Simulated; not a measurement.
# ThTe, r2SCAN: a self-consistent calculation at fixed positions

Program: an electronic-structure code (development build), plane waves with its own PAW datasets. The cell is a known structure type with other elements put in, at an estimated volume. It was generated, and needn't be a real material.

## Input

Lengths are in Å, energies in eV and positions fractional. Keys for the starting density, mixing and convergence are left out.

```yaml
crystal:
  lattice:
    - [0.0, 3.128475, 3.128475]
    - [3.128475, 0.0, 3.128475]
    - [3.128475, 3.128475, 0.0]
  atoms:
    - { symbol: Th, position: [0.0, 0.0, 0.0] }
    - { symbol: Te, position: [0.5, 0.5, 0.5] }
kpoints:
  mp_grid: { grid: [5, 5, 5], shift: [0.0, 0.0, 0.0] }
magnetization:
  spin_polarized: false
scf:
  occupations: { method: fermi_dirac }
  lower_state_search: "off"
hamiltonian:
  pseudopotentials: { kind: paw }
  xc: r2scan
basis:
  ecutwfc: 500
```

## Result

- Free energy: -20241.7023 eV per cell, -10120.8511 eV per atom (its zero depends on the PAW datasets)
- Energy extrapolated to zero smearing: -20241.6693 eV per cell
- Valence electrons: 28
- k-points at the start of the run: 10
- Spin: not polarised

Electrons near each atom are the smooth valence density's integral over a sphere (radii in Å: Th 1.40, Te 1.40). The spheres may overlap, only waves up to 11 Å⁻¹ are summed, and the values aren't ionic charges.

| Atom | Electrons |
|---|---|
| Th 1 | 8.56 |
| Te 2 | 14.39 |

Long-wave Fourier components of the smooth valence density, as the integral over the cell of the density times exp(-iG·r), in electrons:

| h k l | d, Å | Re | Im |
|---|---|---|---|
| 0 0 1 | 3.612 | -5.64 | 0.00 |
| 0 1 0 | 3.612 | -5.64 | 0.00 |
| 1 0 0 | 3.612 | -5.64 | 0.00 |
| 1 1 1 | 3.612 | -5.64 | 0.00 |
| 0 1 1 | 3.128 | 13.8 | 0.00 |
| 1 0 1 | 3.128 | 13.8 | 0.00 |
| 1 1 0 | 3.128 | 13.8 | 0.00 |
| 1 2 1 | 2.212 | 8.45 | 0.00 |
| 2 1 1 | 2.212 | 8.45 | 0.00 |
| 0 1 -1 | 2.212 | 8.45 | 0.00 |
| 1 0 -1 | 2.212 | 8.45 | 0.00 |
| 1 1 2 | 2.212 | 8.45 | 0.00 |
| 1 -1 0 | 2.212 | 8.45 | 0.00 |
| 0 1 2 | 1.887 | -4.70 | 0.00 |

This state isn't known to be the ground state.
